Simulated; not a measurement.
# LaZn2, PBE: a self-consistent calculation at fixed positions

Program: an electronic-structure code (development build), plane waves with its own PAW datasets. The cell is a known structure type with other elements put in, then strained and with its atoms displaced. It was generated, and needn't be a real material.

## Input

Lengths are in Å, energies in eV and positions fractional. Keys for the starting density, mixing and convergence are left out.

```yaml
crystal:
  lattice:
    - [2.276694, 3.822157, 0.035054]
    - [-2.313958, 3.843672, 0.045821]
    - [-0.007904, 0.034281, 3.443991]
  atoms:
    - { symbol: La, position: [0.984018, 0.998519, 0.986105] }
    - { symbol: Zn, position: [0.330289, 0.321816, 0.483961] }
    - { symbol: Zn, position: [0.681097, 0.655108, 0.512663] }
kpoints:
  mp_grid: { grid: [5, 5, 5], shift: [0.5, 0.5, 0.5] }
magnetization:
  spin_polarized: false
scf:
  occupations: { method: gaussian, width: 0.1747 }
  lower_state_search: "off"
hamiltonian:
  pseudopotentials: { kind: paw }
  xc: pbe
basis:
  ecutwfc: 420
```

## Result

- Free energy: -12888.9728 eV per cell, -4296.3243 eV per atom (its zero depends on the PAW datasets)
- Energy extrapolated to zero smearing: -12888.9465 eV per cell
- Valence electrons: 35
- k-points at the start of the run: 63
- Spin: not polarised

Electrons near each atom are the smooth valence density's integral over a sphere (radii in Å: La 1.40, Zn 1.40). The spheres may overlap, only waves up to 11 Å⁻¹ are summed, and the values aren't ionic charges.

| Atom | Electrons |
|---|---|
| La 1 | 8.39 |
| Zn 2 | 11.39 |
| Zn 3 | 11.40 |

Long-wave Fourier components of the smooth valence density, as its integral over the cell times exp(-iG·r), in electrons:

| h k l | d, Å | Re | Im |
|---|---|---|---|
| 0 1 0 | 3.955 | -3.69 | -0.65 |
| 1 0 0 | 3.922 | -2.83 | 0.92 |
| 1 1 0 | 3.832 | -4.74 | 0.25 |
| 0 0 1 | 3.443 | -13.2 | 0.25 |
| 0 1 1 | 2.616 | 9.51 | 0.84 |
| 1 0 1 | 2.596 | 8.63 | 0.40 |
| 1 1 1 | 2.588 | 12.4 | 1.02 |
| 1 0 -1 | 2.579 | 11.1 | -0.35 |
| 0 1 -1 | 2.579 | 11.8 | 0.33 |
| 1 1 -1 | 2.536 | 9.97 | 0.24 |
| 1 -1 0 | 2.295 | 16.2 | -1.32 |
| 1 2 0 | 2.241 | 15.8 | 1.75 |
| 2 1 0 | 2.223 | 15.6 | 0.43 |
| 0 2 0 | 1.977 | -4.79 | -0.87 |

This state isn't known to be the ground state.
